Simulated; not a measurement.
# SrBi2Si2, a composed functional: a self-consistent calculation at fixed positions

Program: an electronic-structure code (development build), plane waves with its own PAW datasets. The cell is a known structure type with other elements put in, then strained and with its atoms displaced. It was generated, and needn't be a real material.

## Input

Lengths are in Å, energies in eV and positions fractional. Keys for the starting density, mixing and convergence are left out.

```yaml
crystal:
  lattice:
    - [2.152442, 3.861422, 0.11399]
    - [-2.303313, 3.948528, -0.056108]
    - [0.282546, 0.05551, 7.722701]
  atoms:
    - { symbol: Sr, position: [0.013824, 0.004437, 0.997102] }
    - { symbol: Bi, position: [0.348569, 0.345942, 0.628195] }
    - { symbol: Bi, position: [0.673558, 0.654008, 0.373412] }
    - { symbol: Si, position: [0.328587, 0.33159, 0.245664] }
    - { symbol: Si, position: [0.693445, 0.644122, 0.755125] }
kpoints:
  mp_grid: { grid: [5, 5, 3], shift: [0.0, 0.0, 0.5] }
magnetization:
  spin_polarized: false
scf:
  occupations: { method: fermi_dirac }
  lower_state_search: "off"
hamiltonian:
  pseudopotentials: { kind: paw }
  xc: { exchange: { pbe: 0.33, b88: 0.67 }, correlation: pbesol }
basis:
  ecutwfc: 420
```

## Result

- Free energy: -29724.8629 eV per cell, -5944.9726 eV per atom (its zero depends on the PAW datasets)
- Energy extrapolated to zero smearing: -29724.8018 eV per cell
- Valence electrons: 48
- k-points at the start of the run: 38
- Spin: not polarised

Electrons near each atom are the smooth valence density's integral over a sphere (radii in Å: Sr 1.40, Bi 1.40, Si 1.40). The spheres may overlap, only waves up to 11 Å⁻¹ are summed, and the values aren't ionic charges.

| Atom | Electrons |
|---|---|
| Sr 1 | 8.07 |
| Bi 2 | 12.98 |
| Bi 3 | 12.97 |
| Si 4 | 3.25 |
| Si 5 | 3.28 |

Long-wave Fourier components of the smooth valence density, as its integral over the cell times exp(-iG·r), in electrons:

| h k l | d, Å | Re | Im |
|---|---|---|---|
| 0 0 1 | 7.705 | -9.79 | 0.26 |
| 0 1 0 | 3.929 | -7.50 | -0.34 |
| 1 1 0 | 3.902 | -4.20 | -0.15 |
| 0 0 2 | 3.853 | 1.60 | 0.24 |
| 1 0 0 | 3.797 | -5.93 | 0.31 |
| 0 1 -1 | 3.586 | 4.56 | -0.07 |
| 1 0 1 | 3.509 | 20.4 | -1.50 |
| 1 1 1 | 3.505 | 1.22 | -0.01 |
| 1 1 -1 | 3.458 | 19.6 | -1.83 |
| 0 1 1 | 3.421 | 20.4 | -0.32 |
| 1 0 -1 | 3.313 | 3.32 | -0.42 |
| 0 1 -2 | 2.834 | 17.9 | -0.06 |
| 1 0 2 | 2.808 | -7.41 | 0.72 |
| 1 1 2 | 2.765 | 18.4 | -1.37 |

This state isn't known to be the ground state.
